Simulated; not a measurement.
# Au2O2Cs6, r2SCAN50: a self-consistent calculation at fixed positions

Program: an electronic-structure code (development build), plane waves with its own PAW datasets. The cell matches entry 1510109 of the Crystallography Open Database, at 1.006 times its volume per atom.

## Input

Lengths are in Å, energies in eV and positions fractional. Keys for the starting density, mixing and convergence are left out.

```yaml
crystal:
  lattice:
    - [7.845271, 0.0, 0.0]
    - [-3.922636, 6.794205, 0.0]
    - [0.0, 0.0, 7.073769]
  atoms:
    - { symbol: Au, position: [0.6667, 0.3333, 0.25] }
    - { symbol: Au, position: [0.3334, 0.6667, 0.75] }
    - { symbol: O, position: [0.0, 0.0, 0.0] }
    - { symbol: O, position: [0.0, 0.0, 0.5] }
    - { symbol: Cs, position: [0.1598, 0.3196, 0.25] }
    - { symbol: Cs, position: [0.8402, 0.1598, 0.75] }
    - { symbol: Cs, position: [0.6804, 0.8402, 0.25] }
    - { symbol: Cs, position: [0.8402, 0.6804, 0.75] }
    - { symbol: Cs, position: [0.1598, 0.8402, 0.25] }
    - { symbol: Cs, position: [0.3196, 0.1598, 0.75] }
kpoints:
  mp_grid: { grid: [2, 2, 2], shift: [0, 0, 0] }
magnetization:
  spin_polarized: false
scf:
  occupations: { method: fermi_dirac }
hamiltonian:
  pseudopotentials: { kind: paw }
  xc: r2scan50
basis:
  ecutwfc: 500
```

## Result

The hybrid ran on the mesh above. Its free energy and density were then corrected to a 3×3×3 mesh, by adding the change that an r2SCAN run showed between the two meshes.

- Free energy: -61572.0776 eV per cell, -6157.2078 eV per atom (its zero depends on the PAW datasets)
- Valence electrons: 104
- k-points at the start of the run: 6
- Spin: not polarised

Electrons near each atom are the smooth valence density's integral over a sphere (radii in Å: Au 1.40, O 0.95, Cs 1.40). The spheres may overlap, only waves up to 11 Å⁻¹ are summed, and the values aren't ionic charges.

| Atom | Electrons |
|---|---|
| Au 1 | 17.82 |
| Au 2 | 17.82 |
| O 3 | 5.64 |
| O 4 | 5.64 |
| Cs 5 | 6.70 |
| Cs 6 | 6.70 |
| Cs 7 | 6.70 |
| Cs 8 | 6.70 |
| Cs 9 | 6.70 |
| Cs 10 | 6.70 |

Long-wave Fourier components of the smooth valence density, as its integral over the cell times exp(-iG·r), in electrons:

| h k l | d, Å | Re | Im |
|---|---|---|---|
| 0 1 0 | 6.794 | 3.97 | 0.00 |
| 1 0 0 | 6.794 | 3.97 | 0.01 |
| 1 -1 0 | 6.794 | 3.97 | 0.01 |
| 0 1 1 | 4.900 | -18.6 | 0.00 |
| 0 1 -1 | 4.900 | 18.6 | 0.00 |
| 1 0 1 | 4.900 | 18.6 | -0.01 |
| 1 0 -1 | 4.900 | -18.6 | 0.01 |
| 1 -1 1 | 4.900 | -18.6 | 0.01 |
| 1 -1 -1 | 4.900 | 18.6 | -0.01 |
| 1 1 0 | 3.923 | 30.8 | -0.01 |
| 1 -2 0 | 3.923 | 30.8 | -0.01 |
| 2 -1 0 | 3.923 | 30.8 | -0.02 |
| 0 0 2 | 3.537 | -40.4 | 0.00 |
| 0 2 0 | 3.397 | -14.1 | 0.00 |

This state isn't known to be the ground state.
